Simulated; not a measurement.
# BrNdB2O4, r2SCAN +U: a self-consistent calculation at fixed positions

Program: an electronic-structure code (development build), plane waves with its own PAW datasets. The cell is a known structure type with other elements put in, at an estimated volume. It was generated, and needn't be a real material.

## Input

Lengths are in Å, energies in eV and positions fractional. Keys for the starting density, mixing and convergence are left out.

```yaml
crystal:
  lattice:
    - [3.410518, 0.0, 0.0]
    - [0.0, 3.410518, 0.0]
    - [0.0, 0.0, 8.022797]
  atoms:
    - { symbol: Br, position: [0.0, 0.0, 0.5] }
    - { symbol: Nd, position: [0.0, 0.0, 0.0], spin: 3.0 }
    - { symbol: B, position: [0.5, 0.5, 0.7256] }
    - { symbol: B, position: [0.5, 0.5, 0.2744] }
    - { symbol: O, position: [0.5, 0.0, 0.841] }
    - { symbol: O, position: [0.0, 0.5, 0.841] }
    - { symbol: O, position: [0.5, 0.0, 0.159] }
    - { symbol: O, position: [0.0, 0.5, 0.159] }
kpoints:
  mp_grid: { grid: [5, 5, 3], shift: [0.0, 0.0, 0.5] }
magnetization:
  spin_polarized: true
scf:
  occupations: { method: gaussian, width: 0.0733 }
hamiltonian:
  pseudopotentials: { kind: paw }
  xc: r2scan
  hubbard:
    projectors: all-electron-ortho-atomic
    sites:
      - { species: Nd, l: f, u_eff: 2.58 }
      - { species: O, l: p, u_eff: 0.0 }
    v: [{ species: [Nd, O], l: [f, p], v: 0.86, r_cut: 2.556 }]
basis:
  ecutwfc: 500
```

## Result

- Free energy: -12717.5241 eV per cell, -1589.6905 eV per atom (its zero depends on the PAW datasets)
- Energy extrapolated to zero smearing: -12717.5235 eV per cell
- Valence electrons: 51
- k-points at the start of the run: 38 (the crystal's symmetry wasn't imposed)
- Spin: collinear
- Total spin moment of the cell: about 1.3 μB

Electrons near each atom are the smooth valence density's integral over a sphere (radii in Å: Br 1.40, Nd 1.40, B 1.15, O 0.95). The spheres may overlap, only waves up to 11 Å⁻¹ are summed, and the values aren't ionic charges. The spin moments are the program's own, from other spheres that don't overlap.

| Atom | Electrons | Spin moment, μB |
|---|---|---|
| Br 1 | 5.96 | 0.14 |
| Nd 2 | 12.42 | 2.00 |
| B 3 | 2.05 | -0.17 |
| B 4 | 2.05 | -0.17 |
| O 5 | 5.77 | -0.08 |
| O 6 | 5.77 | -0.08 |
| O 7 | 5.77 | -0.08 |
| O 8 | 5.77 | -0.08 |

Long-wave Fourier components of the smooth valence density, as its integral over the cell times exp(-iG·r), in electrons:

| h k l | d, Å | Re | Im |
|---|---|---|---|
| 0 0 1 | 8.023 | 17.8 | 0.00 |
| 0 0 2 | 4.011 | 1.43 | 0.00 |
| 0 1 0 | 3.410 | 8.60 | 0.00 |
| 1 0 0 | 3.410 | 8.60 | 0.00 |
| 0 1 1 | 3.139 | 4.27 | 0.00 |
| 0 1 -1 | 3.139 | 4.27 | 0.00 |
| 1 0 1 | 3.139 | 4.27 | 0.00 |
| 1 0 -1 | 3.139 | 4.27 | 0.00 |
| 0 0 3 | 2.674 | -12.3 | 0.00 |
| 0 1 2 | 2.598 | 8.81 | 0.00 |
| 0 1 -2 | 2.598 | 8.81 | 0.00 |
| 1 0 2 | 2.598 | 8.81 | 0.00 |
| 1 0 -2 | 2.598 | 8.81 | 0.00 |
| 1 1 0 | 2.412 | -7.70 | 0.00 |

This state isn't known to be the ground state. An open f shell has many self-consistent states, and a run often ends in a higher one.
